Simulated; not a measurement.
# C4B4Dy2, PBE: a self-consistent calculation at fixed positions

Program: an electronic-structure code (development build), plane waves with its own PAW datasets. The cell is strained, with displaced atoms. It was generated, and needn't be a real material.

## Input

Lengths are in Å, energies in eV and positions fractional. Keys for the starting density, mixing and convergence are left out.

```yaml
crystal:
  lattice:
    - [5.342523, 0.095707, -0.026521]
    - [0.095707, 5.315229, -0.031166]
    - [-0.017584, -0.020664, 3.475755]
  atoms:
    - { symbol: C, position: [0.162373, 0.670103, 0.500461] }
    - { symbol: C, position: [0.341441, 0.163872, 0.506833] }
    - { symbol: C, position: [0.836571, 0.340773, 0.495483] }
    - { symbol: C, position: [0.666216, 0.833192, 0.497828] }
    - { symbol: B, position: [0.370659, 0.864974, 0.50051] }
    - { symbol: B, position: [0.145341, 0.362418, 0.494998] }
    - { symbol: B, position: [0.636009, 0.140873, 0.49443] }
    - { symbol: B, position: [0.860979, 0.633244, 0.491402] }
    - { symbol: Dy, position: [0.999778, 0.001217, 0.004152] }
    - { symbol: Dy, position: [0.498056, 0.497852, 0.989745] }
kpoints:
  mp_grid: { grid: [4, 4, 5], shift: [0.5, 0.0, 0.0] }
magnetization:
  spin_polarized: false
scf:
  occupations: { method: fermi_dirac }
  lower_state_search: "off"
hamiltonian:
  pseudopotentials: { kind: paw }
  xc: pbe
basis:
  ecutwfc: 420
```

## Result

- Free energy: -22835.1281 eV per cell, -2283.5128 eV per atom (its zero depends on the PAW datasets)
- Energy extrapolated to zero smearing: -22834.4286 eV per cell
- Valence electrons: 68
- k-points at the start of the run: 40
- Spin: not polarised

Electrons near each atom are the smooth valence density's integral over a sphere (radii in Å: C 1.06, B 1.15, Dy 1.40). The spheres may overlap, only waves up to 11 Å⁻¹ are summed, and the values aren't ionic charges.

| Atom | Electrons |
|---|---|
| C 1 | 4.26 |
| C 2 | 4.43 |
| C 3 | 4.31 |
| C 4 | 4.38 |
| B 5 | 3.84 |
| B 6 | 3.82 |
| B 7 | 3.81 |
| B 8 | 3.96 |
| Dy 9 | 18.07 |
| Dy 10 | 18.10 |

Long-wave Fourier components of the smooth valence density, as its integral over the cell times exp(-iG·r), in electrons:

| h k l | d, Å | Re | Im |
|---|---|---|---|
| 1 0 0 | 5.340 | -0.24 | -0.07 |
| 0 1 0 | 5.312 | -0.08 | -0.30 |
| 1 1 0 | 3.835 | 23.1 | 0.30 |
| 1 -1 0 | 3.700 | 22.9 | -0.21 |
| 0 0 1 | 3.475 | 10.2 | 0.35 |
| 1 0 -1 | 2.926 | -0.08 | 1.04 |
| 0 1 -1 | 2.924 | 0.01 | 0.70 |
| 1 0 1 | 2.900 | 0.41 | -1.46 |
| 0 1 1 | 2.893 | 0.10 | -1.32 |
| 2 0 0 | 2.670 | 18.4 | 0.44 |
| 0 2 0 | 2.656 | 18.1 | 0.24 |
| 1 1 -1 | 2.595 | 26.7 | -0.21 |
| 1 1 1 | 2.556 | 26.2 | 0.65 |
| 1 -1 1 | 2.535 | 26.0 | 0.84 |

This state isn't known to be the ground state.
